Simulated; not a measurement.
# Nb2H4O4, revPBE: a self-consistent calculation at fixed positions

Program: an electronic-structure code (development build), plane waves with its own PAW datasets. The cell is a known structure type with other elements put in, then strained and with its atoms displaced. It was generated, and needn't be a real material.

## Input

Lengths are in Å, energies in eV and positions fractional. Keys for the starting density, mixing and convergence are left out.

```yaml
crystal:
  lattice:
    - [-0.089511, -0.005815, 3.229754]
    - [5.368273, 0.033427, -0.006534]
    - [2.669547, 4.850378, 1.603676]
  atoms:
    - { symbol: Nb, position: [0.847158, 0.851333, 0.313306] }
    - { symbol: Nb, position: [0.156794, 0.144562, 0.716533] }
    - { symbol: H, position: [0.135195, 0.679529, 0.674922] }
    - { symbol: H, position: [0.822606, 0.356829, 0.330876] }
    - { symbol: H, position: [0.864572, 0.502109, 0.992211] }
    - { symbol: O, position: [0.518989, 0.117548, 0.986236] }
    - { symbol: O, position: [0.183371, 0.604816, 0.571769] }
    - { symbol: O, position: [0.771053, 0.160797, 0.440121] }
    - { symbol: H, position: [0.241106, 0.672688, 0.005173] }
    - { symbol: O, position: [0.962789, 0.691846, 0.987989] }
kpoints:
  mp_grid: { grid: [6, 4, 4], shift: [0.0, 0.0, 0.0] }
magnetization:
  spin_polarized: false
scf:
  occupations: { method: fermi_dirac }
  lower_state_search: "off"
hamiltonian:
  pseudopotentials: { kind: paw }
  xc: revpbe
basis:
  ecutwfc: 420
```

## Result

- Free energy: -11448.7512 eV per cell, -1144.8751 eV per atom (its zero depends on the PAW datasets)
- Energy extrapolated to zero smearing: -11448.6766 eV per cell
- Valence electrons: 54
- k-points at the start of the run: 52
- Spin: not polarised

Electrons near each atom are the smooth valence density's integral over a sphere (radii in Å: Nb 1.40, H 0.66, O 0.95). The spheres may overlap, only waves up to 11 Å⁻¹ are summed, and the values aren't ionic charges.

| Atom | Electrons |
|---|---|
| Nb 1 | 11.56 |
| Nb 2 | 11.61 |
| H 3 | 1.48 |
| H 4 | 1.22 |
| H 5 | 0.88 |
| O 6 | 5.67 |
| O 7 | 6.08 |
| O 8 | 5.99 |
| H 9 | 1.16 |
| O 10 | 6.06 |

Long-wave Fourier components of the smooth valence density, as its integral over the cell times exp(-iG·r), in electrons:

| h k l | d, Å | Re | Im |
|---|---|---|---|
| 0 0 1 | 4.836 | -4.28 | 1.79 |
| 0 1 1 | 4.717 | 9.59 | -0.33 |
| 0 1 0 | 4.668 | 10.6 | 0.92 |
| 1 0 0 | 3.066 | 11.2 | 1.75 |
| 1 0 1 | 3.060 | 10.5 | 0.69 |
| 1 -1 0 | 2.803 | -0.19 | -2.73 |
| 0 1 2 | 2.779 | -5.73 | 6.88 |
| 0 1 -1 | 2.749 | -6.19 | 3.30 |
| 1 1 1 | 2.732 | 0.14 | -1.32 |
| 0 2 1 | 2.683 | 12.1 | -0.20 |
| 1 -1 -1 | 2.435 | -2.32 | -9.38 |
| 0 0 2 | 2.418 | 4.51 | 2.46 |
| 1 -1 1 | 2.416 | 0.04 | -10.2 |
| 1 1 2 | 2.383 | -2.78 | 10.4 |

This state isn't known to be the ground state.
